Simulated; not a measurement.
# O4YGaBi2, r2SCAN with spin-orbit coupling: a self-consistent calculation at fixed positions

Program: an electronic-structure code (development build), plane waves with its own PAW datasets. The cell is a known structure type with other elements put in, at an estimated volume. It was generated, and needn't be a real material.

## Input

Lengths are in Å, energies in eV and positions fractional. Keys for the starting density, mixing and convergence are left out.

```yaml
crystal:
  lattice:
    - [3.824976, 0.0, 0.0]
    - [0.0, 3.824976, 0.0]
    - [0.0, 0.0, 8.828854]
  atoms:
    - { symbol: O, position: [0.5, 0.0, 0.846] }
    - { symbol: O, position: [0.0, 0.5, 0.846] }
    - { symbol: O, position: [0.5, 0.0, 0.154] }
    - { symbol: O, position: [0.0, 0.5, 0.154] }
    - { symbol: "Y", position: [0.0, 0.0, 0.0] }
    - { symbol: Ga, position: [0.0, 0.0, 0.5] }
    - { symbol: Bi, position: [0.5, 0.5, 0.7193] }
    - { symbol: Bi, position: [0.5, 0.5, 0.2807] }
kpoints:
  mp_grid: { grid: [5, 5, 2], shift: [0.5, 0.5, 0.0] }
magnetization:
  noncollinear: true
  spin_orbit: true
scf:
  occupations: { method: fermi_dirac }
hamiltonian:
  pseudopotentials: { kind: paw_fr }
  xc: r2scan
basis:
  ecutwfc: 500
```

## Result

- Free energy: -34673.9934 eV per cell, -4334.2492 eV per atom (its zero depends on the PAW datasets)
- Energy extrapolated to zero smearing: -34673.9451 eV per cell
- Valence electrons: 78
- k-points at the start of the run: 12
- Spin: spinor wavefunctions, with every site's spin moment under 0.01 μB

Electrons near each atom are the smooth valence density's integral over a sphere (radii in Å: O 0.95, Y 1.40, Ga 1.40, Bi 1.40). The spheres may overlap, only waves up to 11 Å⁻¹ are summed, and the values aren't ionic charges.

| Atom | Electrons |
|---|---|
| O 1 | 5.75 |
| O 2 | 5.75 |
| O 3 | 5.75 |
| O 4 | 5.75 |
| Y 5 | 8.96 |
| Ga 6 | 11.72 |
| Bi 7 | 12.84 |
| Bi 8 | 12.84 |

Long-wave Fourier components of the smooth valence density, as its integral over the cell times exp(-iG·r), in electrons:

| h k l | d, Å | Re | Im |
|---|---|---|---|
| 0 0 1 | 8.829 | 5.54 | 0.00 |
| 0 0 2 | 4.414 | -9.18 | 0.00 |
| 0 1 0 | 3.825 | -2.62 | 0.00 |
| 1 0 0 | 3.825 | -2.62 | 0.00 |
| 0 1 1 | 3.510 | 0.09 | 0.00 |
| 0 1 -1 | 3.510 | 0.09 | 0.00 |
| 1 0 1 | 3.510 | 0.09 | 0.00 |
| 1 0 -1 | 3.510 | 0.09 | 0.00 |
| 0 0 3 | 2.943 | -12.8 | 0.00 |
| 0 1 2 | 2.891 | 27.9 | 0.00 |
| 0 1 -2 | 2.891 | 27.9 | 0.00 |
| 1 0 2 | 2.891 | 27.9 | 0.00 |
| 1 0 -2 | 2.891 | 27.9 | 0.00 |
| 1 1 0 | 2.705 | 10.2 | 0.00 |

This state isn't known to be the ground state.
